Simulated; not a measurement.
# YPd2, RPBE: a self-consistent calculation at fixed positions

Program: an electronic-structure code (development build), plane waves with its own PAW datasets. The cell is a known structure type with other elements put in, at an estimated volume. It was generated, and needn't be a real material.

## Input

Lengths are in Å, energies in eV and positions fractional. Keys for the starting density, mixing and convergence are left out.

```yaml
crystal:
  lattice:
    - [4.32863762, 0.0, 0.0]
    - [-2.16431881, 3.7487132, 0.0]
    - [0.0, 0.0, 3.71141902]
  atoms:
    - { symbol: "Y", position: [0.0, 0.0, 0.0] }
    - { symbol: Pd, position: [0.3333, 0.6667, 0.5] }
    - { symbol: Pd, position: [0.6666, 0.3333, 0.5] }
kpoints:
  mp_grid: { grid: [5, 5, 5], shift: [0.0, 0.0, 0.0] }
magnetization:
  spin_polarized: false
scf:
  occupations: { method: fermi_dirac }
  lower_state_search: "off"
hamiltonian:
  pseudopotentials: { kind: paw }
  xc: rpbe
basis:
  ecutwfc: 420
```

## Result

- Free energy: -17818.6571 eV per cell, -5939.5524 eV per atom (its zero depends on the PAW datasets)
- Energy extrapolated to zero smearing: -17818.6260 eV per cell
- Valence electrons: 47
- k-points at the start of the run: 27
- Spin: not polarised

Electrons near each atom are the smooth valence density's integral over a sphere (radii in Å: Y 1.40, Pd 1.40). The spheres may overlap, only waves up to 11 Å⁻¹ are summed, and the values aren't ionic charges.

| Atom | Electrons |
|---|---|
| Y 1 | 8.79 |
| Pd 2 | 17.51 |
| Pd 3 | 17.51 |

Long-wave Fourier components of the smooth valence density, as its integral over the cell times exp(-iG·r), in electrons:

| h k l | d, Å | Re | Im |
|---|---|---|---|
| 0 1 0 | 3.749 | -7.02 | 0.00 |
| 1 0 0 | 3.749 | -7.03 | 0.00 |
| 1 -1 0 | 3.749 | -7.03 | 0.00 |
| 0 0 1 | 3.711 | -20.4 | 0.00 |
| 0 1 1 | 2.638 | 14.8 | 0.00 |
| 0 1 -1 | 2.638 | 14.8 | 0.00 |
| 1 0 1 | 2.638 | 14.8 | 0.00 |
| 1 0 -1 | 2.638 | 14.8 | 0.00 |
| 1 -1 1 | 2.638 | 14.8 | 0.00 |
| 1 -1 -1 | 2.638 | 14.8 | 0.00 |
| 1 1 0 | 2.164 | 19.9 | 0.01 |
| 1 -2 0 | 2.164 | 19.9 | 0.01 |
| 2 -1 0 | 2.164 | 19.9 | 0.01 |
| 0 2 0 | 1.874 | -4.20 | 0.00 |

This state isn't known to be the ground state.
